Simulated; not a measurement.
# NbS2Li, r2SCAN: a self-consistent calculation at fixed positions

Program: an electronic-structure code (development build), plane waves with its own PAW datasets. The cell is a known structure type with other elements put in, at an estimated volume. It was generated, and needn't be a real material.

## Input

Lengths are in Å, energies in eV and positions fractional. Keys for the starting density, mixing and convergence are left out.

```yaml
crystal:
  lattice:
    - [3.447802, 0.0, 0.0]
    - [-1.723901, 2.985886, 0.0]
    - [0.0, 0.0, 5.765626]
  atoms:
    - { symbol: Nb, position: [0.0, 0.0, 0.0] }
    - { symbol: S, position: [0.3333, 0.6667, 0.25] }
    - { symbol: S, position: [0.6667, 0.3333, 0.75] }
    - { symbol: Li, position: [0.0, 0.0, 0.5] }
kpoints:
  mp_grid: { grid: [6, 6, 3], shift: [0.0, 0.0, 0.5] }
magnetization:
  spin_polarized: false
scf:
  occupations: { method: gaussian, width: 0.0478 }
  lower_state_search: "off"
hamiltonian:
  pseudopotentials: { kind: paw }
  xc: r2scan
basis:
  ecutwfc: 500
```

## Result

- Free energy: -6585.5035 eV per cell, -1646.3759 eV per atom (its zero depends on the PAW datasets)
- Energy extrapolated to zero smearing: -6585.5027 eV per cell
- Valence electrons: 28
- k-points at the start of the run: 34
- Spin: not polarised

Electrons near each atom are the smooth valence density's integral over a sphere (radii in Å: Nb 1.40, S 1.32, Li 1.40). The spheres may overlap, only waves up to 11 Å⁻¹ are summed, and the values aren't ionic charges.

| Atom | Electrons |
|---|---|
| Nb 1 | 11.56 |
| S 2 | 5.65 |
| S 3 | 5.65 |
| Li 4 | 3.15 |

Long-wave Fourier components of the smooth valence density, as the integral over the cell of the density times exp(-iG·r), in electrons:

| h k l | d, Å | Re | Im |
|---|---|---|---|
| 0 0 1 | 5.766 | 8.08 | 0.00 |
| 0 1 0 | 2.986 | 5.99 | 0.00 |
| 1 0 0 | 2.986 | 5.99 | 0.00 |
| 1 -1 0 | 2.986 | 5.99 | 0.00 |
| 0 0 2 | 2.883 | 3.23 | 0.00 |
| 0 1 1 | 2.651 | 7.71 | 0.00 |
| 0 1 -1 | 2.651 | 0.48 | 0.00 |
| 1 0 1 | 2.651 | 0.48 | 0.00 |
| 1 0 -1 | 2.651 | 7.71 | 0.00 |
| 1 -1 1 | 2.651 | 7.70 | 0.00 |
| 1 -1 -1 | 2.651 | 0.48 | 0.00 |
| 0 1 2 | 2.074 | 6.40 | 0.00 |
| 0 1 -2 | 2.074 | 6.35 | 0.00 |
| 1 0 2 | 2.074 | 6.35 | 0.00 |

This state isn't known to be the ground state.
